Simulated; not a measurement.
# Cr2O2S4Pr2, a composed functional: a self-consistent calculation at fixed positions

Program: an electronic-structure code (development build), plane waves with its own PAW datasets. The cell is a known structure type with other elements put in, at an estimated volume. It was generated, and needn't be a real material.

## Input

Lengths are in Å, energies in eV and positions fractional. Keys for the starting density, mixing and convergence are left out.

```yaml
crystal:
  lattice:
    - [0.0, 0.0, 3.737465]
    - [0.028046, -8.034989, 0.0]
    - [5.820057, 0.0, 1.868732]
  atoms:
    - { symbol: Cr, position: [0.5, 0.5, 0.0] }
    - { symbol: Cr, position: [0.0, 0.0, 0.0] }
    - { symbol: O, position: [0.834, 0.939, 0.332] }
    - { symbol: O, position: [0.166, 0.061, 0.668] }
    - { symbol: S, position: [0.5444, 0.8014, 0.9112] }
    - { symbol: S, position: [0.4556, 0.1986, 0.0888] }
    - { symbol: Pr, position: [0.26579, 0.79306, 0.46842] }
    - { symbol: Pr, position: [0.73421, 0.20694, 0.53158] }
    - { symbol: S, position: [0.8634, 0.5303, 0.2732] }
    - { symbol: S, position: [0.1366, 0.4697, 0.7268] }
kpoints:
  mp_grid: { grid: [5, 3, 3], shift: [0.5, 0.5, 0.5] }
magnetization:
  spin_polarized: false
scf:
  occupations: { method: fermi_dirac }
  lower_state_search: "off"
hamiltonian:
  pseudopotentials: { kind: paw }
  xc: { exchange: rpbe, correlation: pbe }
total_charge: 1
basis:
  ecutwfc: 420
```

## Result

- Free energy: -25435.1971 eV per cell, -2543.5197 eV per atom (its zero depends on the PAW datasets)
- Energy extrapolated to zero smearing: -25434.6084 eV per cell
- Valence electrons: 89
- k-points at the start of the run: 23
- Spin: not polarised

Electrons near each atom are the smooth valence density's integral over a sphere (radii in Å: Cr 1.40, O 0.95, S 1.32, Pr 1.40). The spheres may overlap, only waves up to 11 Å⁻¹ are summed, and the values aren't ionic charges.

| Atom | Electrons |
|---|---|
| Cr 1 | 13.16 |
| Cr 2 | 13.36 |
| O 3 | 5.66 |
| O 4 | 5.66 |
| S 5 | 5.28 |
| S 6 | 5.28 |
| Pr 7 | 10.30 |
| Pr 8 | 10.30 |
| S 9 | 5.28 |
| S 10 | 5.28 |

Long-wave Fourier components of the smooth valence density, as its integral over the cell times exp(-iG·r), in electrons:

| h k l | d, Å | Re | Im |
|---|---|---|---|
| 0 1 0 | 8.035 | 9.55 | 0.00 |
| 0 0 1 | 5.820 | 6.38 | 0.00 |
| 0 1 1 | 4.721 | -1.83 | 0.00 |
| 0 1 -1 | 4.706 | -10.1 | 0.00 |
| 0 2 0 | 4.018 | 16.9 | 0.00 |
| 1 0 0 | 3.558 | 1.56 | 0.00 |
| 1 0 1 | 3.558 | 1.56 | 0.00 |
| 0 2 1 | 3.312 | 24.7 | 0.00 |
| 0 2 -1 | 3.301 | 19.1 | 0.00 |
| 1 1 1 | 3.255 | 11.5 | 0.00 |
| 1 -1 0 | 3.255 | 11.5 | 0.00 |
| 1 1 0 | 3.252 | 24.3 | 0.00 |
| 1 -1 1 | 3.252 | 24.3 | 0.00 |
| 0 0 2 | 2.910 | 21.0 | 0.00 |

This state isn't known to be the ground state.
